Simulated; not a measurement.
# CoI2, a composed functional: a self-consistent calculation at fixed positions

Program: an electronic-structure code (development build), plane waves with its own PAW datasets. The cell matches entry 9009100 of the Crystallography Open Database, at 1.023 times its volume per atom.

## Input

Lengths are in Å, energies in eV and positions fractional. Keys for the starting density, mixing and convergence are left out.

```yaml
crystal:
  lattice:
    - [3.9896766, 0.0, 0.0]
    - [-1.9948383, 3.45516069, 0.0]
    - [0.0, 0.0, 6.69983571]
  atoms:
    - { symbol: Co, position: [0.0, 0.0, 0.0], spin: 3.0 }
    - { symbol: I, position: [0.33333, 0.66667, 0.25] }
    - { symbol: I, position: [0.66667, 0.33333, 0.75] }
kpoints:
  mp_grid: { grid: [5, 5, 3], shift: [0, 0, 0] }
magnetization:
  spin_polarized: true
scf:
  occupations: { method: fermi_dirac }
hamiltonian:
  pseudopotentials: { kind: paw }
  xc: { preset: r2scan0, exx: 0.383 }
basis:
  ecutwfc: 500
```

## Result

- Free energy: -20186.9016 eV per cell, -6728.9672 eV per atom (its zero depends on the PAW datasets)
- Energy extrapolated to zero smearing: -20186.9016 eV per cell
- Valence electrons: 51
- k-points at the start of the run: 12
- Spin: collinear
- Total spin moment of the cell: about 3.0 μB

Electrons near each atom are the smooth valence density's integral over a sphere (radii in Å: Co 1.39, I 1.40). The spheres may overlap, only waves up to 11 Å⁻¹ are summed, and the values aren't ionic charges. The spin moments are the program's own, from other spheres that don't overlap.

| Atom | Electrons | Spin moment, μB |
|---|---|---|
| Co 1 | 15.77 | 2.78 |
| I 2 | 15.14 | 0.08 |
| I 3 | 15.14 | 0.08 |

Long-wave Fourier components of the smooth valence density, as its integral over the cell times exp(-iG·r), in electrons:

| h k l | d, Å | Re | Im |
|---|---|---|---|
| 0 0 1 | 6.700 | 15.7 | 0.00 |
| 1 0 0 | 3.455 | 1.86 | 0.00 |
| 0 1 0 | 3.455 | 1.86 | 0.00 |
| 1 -1 0 | 3.455 | 1.88 | 0.00 |
| 0 0 2 | 3.350 | -9.11 | 0.00 |
| 0 1 1 | 3.071 | 30.4 | 0.00 |
| 0 1 -1 | 3.071 | -5.40 | 0.00 |
| 1 0 1 | 3.071 | -5.40 | 0.00 |
| 1 0 -1 | 3.071 | 30.4 | 0.00 |
| 1 -1 1 | 3.071 | 30.4 | 0.00 |
| 1 -1 -1 | 3.071 | -5.37 | 0.00 |
| 1 0 2 | 2.405 | 19.0 | 0.00 |
| 1 0 -2 | 2.405 | 19.1 | 0.00 |
| 0 1 2 | 2.405 | 19.1 | 0.00 |

This state isn't known to be the ground state.
